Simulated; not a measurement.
# NiI2, r2SCAN: a self-consistent calculation at fixed positions

Program: an electronic-structure code (development build), plane waves with its own PAW datasets. The cell is a known structure type with other elements put in, at an estimated volume. It was generated, and needn't be a real material.

## Input

Lengths are in Å, energies in eV and positions fractional. Keys for the starting density, mixing and convergence are left out.

```yaml
crystal:
  lattice:
    - [1.980913, 3.431041, 0.0]
    - [-1.980913, 3.431041, 0.0]
    - [0.0, 0.0, 6.653065]
  atoms:
    - { symbol: Ni, position: [0.0, 0.0, 0.0] }
    - { symbol: I, position: [0.33333, 0.33334, 0.25] }
    - { symbol: I, position: [0.66667, 0.66666, 0.75] }
kpoints:
  mp_grid: { grid: [5, 5, 3], shift: [0.0, 0.0, 0.5] }
magnetization:
  spin_polarized: false
scf:
  occupations: { method: gaussian, width: 0.2681 }
  lower_state_search: "off"
hamiltonian:
  pseudopotentials: { kind: paw }
  xc: r2scan
basis:
  ecutwfc: 500
```

## Result

- Free energy: -20901.3618 eV per cell, -6967.1206 eV per atom (its zero depends on the PAW datasets)
- Energy extrapolated to zero smearing: -20901.2676 eV per cell
- Valence electrons: 52
- k-points at the start of the run: 12
- Spin: not polarised

Electrons near each atom are the smooth valence density's integral over a sphere (radii in Å: Ni 1.38, I 1.40). The spheres may overlap, only waves up to 11 Å⁻¹ are summed, and the values aren't ionic charges.

| Atom | Electrons |
|---|---|
| Ni 1 | 17.12 |
| I 2 | 15.04 |
| I 3 | 15.04 |

Long-wave Fourier components of the smooth valence density, as the integral over the cell of the density times exp(-iG·r), in electrons:

| h k l | d, Å | Re | Im |
|---|---|---|---|
| 0 0 1 | 6.653 | 16.8 | 0.00 |
| 0 1 0 | 3.431 | 3.15 | 0.00 |
| 1 0 0 | 3.431 | 3.15 | 0.00 |
| 1 1 0 | 3.431 | 3.15 | 0.00 |
| 0 0 2 | 3.326 | -7.72 | 0.00 |
| 0 1 1 | 3.049 | -4.06 | 0.00 |
| 0 1 -1 | 3.049 | 31.3 | 0.00 |
| 1 0 1 | 3.049 | -4.06 | 0.00 |
| 1 0 -1 | 3.049 | 31.3 | 0.00 |
| 1 1 1 | 3.049 | 31.3 | 0.00 |
| 1 1 -1 | 3.049 | -4.06 | 0.00 |
| 0 1 2 | 2.388 | 20.0 | 0.00 |
| 0 1 -2 | 2.388 | 20.0 | 0.00 |
| 1 0 2 | 2.388 | 20.0 | 0.00 |

This state isn't known to be the ground state. Spin polarisation was switched off, and a magnetic state may lie much lower.
